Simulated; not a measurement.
# Se2Yb2, r2SCAN +U: a self-consistent calculation at fixed positions

Program: an electronic-structure code (development build), plane waves with its own PAW datasets. The cell matches entry 1527370 of the Crystallography Open Database, at 1.006 times its volume per atom.

## Input

Lengths are in Å, energies in eV and positions fractional. Keys for the starting density, mixing and convergence are left out.

```yaml
crystal:
  lattice:
    - [2.8356651, 5.67133019, 2.8356651]
    - [2.8356651, 0.0, 2.8356651]
    - [-2.8356651, 0.0, 2.8356651]
  atoms:
    - { symbol: Se, position: [0.0, 0.5, 0.5] }
    - { symbol: Se, position: [0.5, 0.5, 0.0] }
    - { symbol: Yb, position: [0.0, 0.0, 0.0] }
    - { symbol: Yb, position: [0.5, 0.0, 0.5] }
kpoints:
  mp_grid: { grid: [3, 6, 5], shift: [0.5, 0.0, 0.5] }
magnetization:
  spin_polarized: false
scf:
  occupations: { method: fermi_dirac }
hamiltonian:
  pseudopotentials: { kind: paw }
  xc: r2scan
  hubbard:
    projectors: atomic
    sites: [{ species: Yb, l: f, u: 5.7, j: 0.77 }]
basis:
  ecutwfc: 500
```

## Result

- Free energy: -38576.2491 eV per cell, -9644.0623 eV per atom (its zero depends on the PAW datasets)
- Energy extrapolated to zero smearing: -38576.2443 eV per cell
- Valence electrons: 80
- k-points at the start of the run: 24
- Spin: not polarised

Electrons near each atom are the smooth valence density's integral over a sphere (radii in Å: Se 1.40, Yb 1.40). The spheres may overlap, only waves up to 11 Å⁻¹ are summed, and the values aren't ionic charges.

| Atom | Electrons |
|---|---|
| Se 1 | 15.25 |
| Se 2 | 15.25 |
| Yb 3 | 22.20 |
| Yb 4 | 22.20 |

Eigenvalues of the Hubbard occupation matrices (for one spin):

- Yb 3 4f: 0.99 0.99 0.99 0.99 1.00 1.00 1.00
- Yb 4 4f: 0.99 0.99 0.99 0.99 1.00 1.00 1.00

Long-wave Fourier components of the smooth valence density, as its integral over the cell times exp(-iG·r), in electrons:

| h k l | d, Å | Re | Im |
|---|---|---|---|
| 0 1 0 | 3.274 | 11.6 | 0.00 |
| 1 0 1 | 3.274 | 11.6 | 0.00 |
| 1 0 -1 | 3.274 | 11.6 | 0.00 |
| 2 1 0 | 3.274 | 11.6 | 0.00 |
| 1 1 1 | 2.836 | 53.2 | 0.00 |
| 1 1 -1 | 2.836 | 53.2 | 0.00 |
| 2 0 0 | 2.836 | 53.2 | 0.00 |
| 0 0 2 | 2.005 | 39.6 | 0.00 |
| 2 2 0 | 2.005 | 39.6 | 0.00 |
| 1 -1 1 | 2.005 | 39.6 | 0.00 |
| 1 -1 -1 | 2.005 | 39.6 | 0.00 |
| 3 1 1 | 2.005 | 39.6 | 0.00 |
| 3 1 -1 | 2.005 | 39.6 | 0.00 |
| 0 1 2 | 1.710 | 6.81 | 0.00 |

This state isn't known to be the ground state.
